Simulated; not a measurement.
# Pb3Ge2S8K2, r2SCAN: a self-consistent calculation at fixed positions

Program: an electronic-structure code (development build), plane waves with its own PAW datasets. The cell is a known structure type with other elements put in, at an estimated volume. It was generated, and needn't be a real material.

## Input

Lengths are in Å, energies in eV and positions fractional. Keys for the starting density, mixing and convergence are left out.

```yaml
crystal:
  lattice:
    - [4.812063, 4.193177, 0.0]
    - [4.812063, -4.193177, 0.0]
    - [0.783638, 0.0, -9.66161]
  atoms:
    - { symbol: Pb, position: [0.63938, 0.36062, 0.5] }
    - { symbol: Pb, position: [0.15704, 0.84296, 0.5] }
    - { symbol: Pb, position: [0.47977, 0.52023, 0.0] }
    - { symbol: Ge, position: [0.10308, 0.42846, 0.27003] }
    - { symbol: Ge, position: [0.57154, 0.89692, 0.72997] }
    - { symbol: S, position: [0.226, 0.2706, 0.4598] }
    - { symbol: S, position: [0.7294, 0.774, 0.5402] }
    - { symbol: S, position: [0.248, 0.2766, 0.0777] }
    - { symbol: S, position: [0.7234, 0.752, 0.9223] }
    - { symbol: S, position: [0.7606, 0.3964, 0.2591] }
    - { symbol: S, position: [0.6036, 0.2394, 0.7409] }
    - { symbol: S, position: [0.1622, 0.7646, 0.2555] }
    - { symbol: S, position: [0.2354, 0.8378, 0.7445] }
    - { symbol: K, position: [0.6326, 0.936, 0.2286] }
    - { symbol: K, position: [0.064, 0.3674, 0.7714] }
kpoints:
  mp_grid: { grid: [3, 3, 2], shift: [0.5, 0.5, 0.0] }
magnetization:
  spin_polarized: false
scf:
  occupations: { method: fermi_dirac }
  lower_state_search: "off"
hamiltonian:
  pseudopotentials: { kind: paw }
  xc: r2scan
basis:
  ecutwfc: 500
```

## Result

- Free energy: -54705.2148 eV per cell, -3647.0143 eV per atom (its zero depends on the PAW datasets)
- Energy extrapolated to zero smearing: -54705.1693 eV per cell
- Valence electrons: 136
- k-points at the start of the run: 8
- Spin: not polarised

Electrons near each atom are the smooth valence density's integral over a sphere (radii in Å: Pb 1.40, Ge 1.40, S 1.32, K 1.40). The spheres may overlap, only waves up to 11 Å⁻¹ are summed, and the values aren't ionic charges.

| Atom | Electrons |
|---|---|
| Pb 1 | 12.14 |
| Pb 2 | 12.13 |
| Pb 3 | 12.13 |
| Ge 4 | 13.40 |
| Ge 5 | 13.40 |
| S 6 | 5.40 |
| S 7 | 5.40 |
| S 8 | 5.48 |
| S 9 | 5.48 |
| S 10 | 5.47 |
| S 11 | 5.47 |
| S 12 | 5.44 |
| S 13 | 5.44 |
| K 14 | 7.82 |
| K 15 | 7.82 |

Long-wave Fourier components of the smooth valence density, as its integral over the cell times exp(-iG·r), in electrons:

| h k l | d, Å | Re | Im |
|---|---|---|---|
| 0 0 1 | 9.662 | -15.9 | 0.00 |
| 0 1 0 | 6.314 | -13.3 | 3.09 |
| 1 0 0 | 6.314 | -13.3 | -3.09 |
| 0 1 1 | 5.419 | -18.8 | 16.2 |
| 1 0 1 | 5.419 | -18.8 | -16.2 |
| 0 1 -1 | 5.161 | -1.50 | -15.3 |
| 1 0 -1 | 5.161 | -1.50 | 15.3 |
| 0 0 2 | 4.831 | -9.12 | 0.00 |
| 1 1 0 | 4.796 | -8.35 | 0.00 |
| 1 1 1 | 4.441 | -1.55 | 0.00 |
| 1 -1 0 | 4.193 | -6.61 | 8.55 |
| 1 1 -1 | 4.164 | -15.4 | 0.00 |
| 0 1 2 | 3.939 | -8.60 | -6.43 |
| 1 0 2 | 3.939 | -8.60 | 6.43 |

This state isn't known to be the ground state.
